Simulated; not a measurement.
# Ge4S4, r2SCAN: a self-consistent calculation at fixed positions

Program: an electronic-structure code (development build), plane waves with its own PAW datasets. The cell matches entry 9008784 of the Crystallography Open Database, at 1.006 times its volume per atom.

## Input

Lengths are in Å, energies in eV and positions fractional. Keys for the starting density, mixing and convergence are left out.

```yaml
crystal:
  lattice:
    - [4.308045, 0.0, 0.0]
    - [0.0, 10.459533, 0.0]
    - [0.0, 0.0, 3.656829]
  atoms:
    - { symbol: Ge, position: [0.106, 0.121, 0.25] }
    - { symbol: Ge, position: [0.894, 0.879, 0.75] }
    - { symbol: Ge, position: [0.606, 0.379, 0.75] }
    - { symbol: Ge, position: [0.394, 0.621, 0.25] }
    - { symbol: S, position: [0.503, 0.852, 0.25] }
    - { symbol: S, position: [0.497, 0.148, 0.75] }
    - { symbol: S, position: [0.003, 0.648, 0.75] }
    - { symbol: S, position: [0.997, 0.352, 0.25] }
kpoints:
  mp_grid: { grid: [4, 2, 5], shift: [0.0, 0.0, 0.0] }
magnetization:
  spin_polarized: false
scf:
  occupations: { method: gaussian, width: 0.0419 }
  lower_state_search: "off"
hamiltonian:
  pseudopotentials: { kind: paw }
  xc: r2scan
basis:
  ecutwfc: 500
```

## Result

- Free energy: -20836.7042 eV per cell, -2604.5880 eV per atom (its zero depends on the PAW datasets)
- Energy extrapolated to zero smearing: -20836.7042 eV per cell
- Valence electrons: 80
- k-points at the start of the run: 18
- Spin: not polarised

Electrons near each atom are the smooth valence density's integral over a sphere (radii in Å: Ge 1.40, S 1.32). The spheres may overlap, only waves up to 11 Å⁻¹ are summed, and the values aren't ionic charges.

| Atom | Electrons |
|---|---|
| Ge 1 | 12.68 |
| Ge 2 | 12.68 |
| Ge 3 | 12.68 |
| Ge 4 | 12.68 |
| S 5 | 5.34 |
| S 6 | 5.34 |
| S 7 | 5.34 |
| S 8 | 5.34 |

Long-wave Fourier components of the smooth valence density, as its integral over the cell times exp(-iG·r), in electrons:

| h k l | d, Å | Re | Im |
|---|---|---|---|
| 0 2 0 | 5.230 | -2.66 | 0.00 |
| 1 1 0 | 3.983 | 16.1 | 0.00 |
| 1 -1 0 | 3.983 | 16.1 | 0.00 |
| 1 2 0 | 3.325 | -25.1 | 0.00 |
| 1 -2 0 | 3.325 | 25.1 | 0.00 |
| 0 2 1 | 2.997 | -28.3 | 0.00 |
| 0 2 -1 | 2.997 | 28.3 | 0.00 |
| 1 0 1 | 2.788 | -22.4 | 0.00 |
| 1 0 -1 | 2.788 | 22.4 | 0.00 |
| 1 3 0 | 2.710 | -10.2 | 0.00 |
| 1 -3 0 | 2.710 | -10.2 | 0.00 |
| 1 1 1 | 2.694 | -26.4 | 0.00 |
| 1 1 -1 | 2.694 | 26.4 | 0.00 |
| 1 -1 1 | 2.694 | 26.4 | 0.00 |

This state isn't known to be the ground state.
